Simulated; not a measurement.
# Te4In4Br4, r2SCAN: a self-consistent calculation at fixed positions

Program: an electronic-structure code (development build), plane waves with its own PAW datasets. The cell is strained, with displaced atoms. It was generated, and needn't be a real material. It carries a charge of -1 e.

## Input

Lengths are in Å, energies in eV and positions fractional. Keys for the starting density, mixing and convergence are left out.

```yaml
crystal:
  lattice:
    - [7.246577, 0.041554, -0.03005]
    - [0.042838, 7.517835, -0.00996]
    - [3.404189, 0.009976, 7.366062]
  atoms:
    - { symbol: Te, position: [0.77558, 0.12863, 0.443617] }
    - { symbol: Te, position: [0.724327, 0.628365, 0.051639] }
    - { symbol: Te, position: [0.21924, 0.866693, 0.559612] }
    - { symbol: Te, position: [0.285727, 0.37022, 0.936608] }
    - { symbol: In, position: [0.86859, 0.29542, 0.11544] }
    - { symbol: In, position: [0.637606, 0.807184, 0.389536] }
    - { symbol: In, position: [0.144672, 0.698568, 0.8884] }
    - { symbol: In, position: [0.357018, 0.202158, 0.616463] }
    - { symbol: Br, position: [0.771446, 0.09953, 0.917191] }
    - { symbol: Br, position: [0.735397, 0.60903, 0.587688] }
    - { symbol: Br, position: [0.239784, 0.898739, 0.078127] }
    - { symbol: Br, position: [0.273144, 0.395913, 0.415332] }
kpoints:
  mp_grid: { grid: [3, 3, 3], shift: [0.0, 0.5, 0.0] }
magnetization:
  spin_polarized: false
scf:
  occupations: { method: fermi_dirac }
  lower_state_search: "off"
hamiltonian:
  pseudopotentials: { kind: paw }
  xc: r2scan
total_charge: -1
basis:
  ecutwfc: 500
```

## Result

- Free energy: -61598.9496 eV per cell, -5133.2458 eV per atom (its zero depends on the PAW datasets)
- Energy extrapolated to zero smearing: -61598.8650 eV per cell
- Valence electrons: 145
- k-points at the start of the run: 14
- Spin: not polarised

Electrons near each atom are the smooth valence density's integral over a sphere (radii in Å: Te 1.40, In 1.40, Br 1.40). The spheres may overlap, only waves up to 11 Å⁻¹ are summed, and the values aren't ionic charges.

| Atom | Electrons |
|---|---|
| Te 1 | 14.21 |
| Te 2 | 14.15 |
| Te 3 | 14.18 |
| Te 4 | 14.21 |
| In 5 | 11.52 |
| In 6 | 11.52 |
| In 7 | 11.54 |
| In 8 | 11.55 |
| Br 9 | 6.15 |
| Br 10 | 6.14 |
| Br 11 | 6.16 |
| Br 12 | 6.17 |

Long-wave Fourier components of the smooth valence density, as the integral over the cell of the density times exp(-iG·r), in electrons:

| h k l | d, Å | Re | Im |
|---|---|---|---|
| 0 1 0 | 7.517 | 0.60 | 0.06 |
| 0 0 1 | 7.380 | 0.23 | 1.65 |
| 1 0 0 | 6.590 | -0.43 | -0.55 |
| 1 0 1 | 6.417 | 44.6 | -0.88 |
| 0 1 -1 | 5.273 | -28.3 | 0.85 |
| 0 1 1 | 5.260 | -29.5 | -0.91 |
| 1 1 0 | 4.984 | -0.05 | 1.07 |
| 1 -1 0 | 4.928 | 0.14 | 0.94 |
| 1 1 1 | 4.902 | -18.5 | -1.21 |
| 1 -1 1 | 4.859 | 20.0 | 0.84 |
| 1 0 -1 | 4.135 | -14.7 | 0.18 |
| 1 0 2 | 4.007 | -0.34 | -0.43 |
| 0 2 0 | 3.759 | -27.1 | 0.19 |
| 0 0 2 | 3.690 | 45.9 | 0.79 |

This state isn't known to be the ground state.
